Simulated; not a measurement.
# LuTl3Sb, a composed functional: a self-consistent calculation at fixed positions

Program: an electronic-structure code (development build), plane waves with its own PAW datasets. The cell is a crystal's, with a point defect. It was generated, and needn't be a real material.

## Input

Lengths are in Å, energies in eV and positions fractional. Keys for the starting density, mixing and convergence are left out.

```yaml
crystal:
  lattice:
    - [5.272878, 0.034402, -0.045171]
    - [0.034402, 5.04172, 0.041322]
    - [-0.045171, 0.041322, 5.020214]
  atoms:
    - { symbol: Lu, position: [0.030589, 0.015432, 0.951113] }
    - { symbol: Tl, position: [0.980264, 0.444219, 0.492035] }
    - { symbol: Tl, position: [0.490484, 0.017264, 0.444693] }
    - { symbol: Tl, position: [0.494406, 0.467692, 0.002502] }
    - { symbol: Sb, position: [0.600236, 0.556726, 0.597835] }
kpoints:
  mp_grid: { grid: [4, 4, 4], shift: [0.0, 0.0, 0.5] }
magnetization:
  spin_polarized: false
scf:
  occupations: { method: fermi_dirac }
  lower_state_search: "off"
hamiltonian:
  pseudopotentials: { kind: paw }
  xc: { exchange: b88, correlation: none }
basis:
  ecutwfc: 420
```

## Result

- Free energy: -55123.9280 eV per cell, -11024.7856 eV per atom (its zero depends on the PAW datasets)
- Energy extrapolated to zero smearing: -55123.8795 eV per cell
- Valence electrons: 79
- k-points at the start of the run: 32
- Spin: not polarised

Electrons near each atom are the smooth valence density's integral over a sphere (radii in Å: Lu 1.40, Tl 1.40, Sb 1.40). The spheres may overlap, only waves up to 11 Å⁻¹ are summed, and the values aren't ionic charges.

| Atom | Electrons |
|---|---|
| Lu 1 | 22.69 |
| Tl 2 | 11.80 |
| Tl 3 | 11.53 |
| Tl 4 | 11.79 |
| Sb 5 | 14.24 |

Long-wave Fourier components of the smooth valence density, as its integral over the cell times exp(-iG·r), in electrons:

| h k l | d, Å | Re | Im |
|---|---|---|---|
| 1 0 0 | 5.272 | 0.79 | 3.35 |
| 0 1 0 | 5.041 | 0.42 | -4.51 |
| 0 0 1 | 5.019 | 0.83 | 9.20 |
| 1 1 0 | 3.668 | 16.1 | -15.4 |
| 1 0 -1 | 3.668 | 18.2 | -12.6 |
| 1 -1 0 | 3.619 | 20.5 | -5.40 |
| 1 0 1 | 3.603 | 13.1 | -5.80 |
| 0 1 1 | 3.587 | 15.6 | -4.77 |
| 0 1 -1 | 3.528 | 19.3 | -0.57 |
| 1 -1 -1 | 2.970 | 27.3 | -13.7 |
| 1 1 -1 | 2.962 | 24.8 | -4.45 |
| 1 1 1 | 2.961 | 36.2 | 16.0 |
| 1 -1 1 | 2.902 | 29.7 | 11.2 |
| 2 0 0 | 2.636 | 34.5 | -10.9 |

This state isn't known to be the ground state.
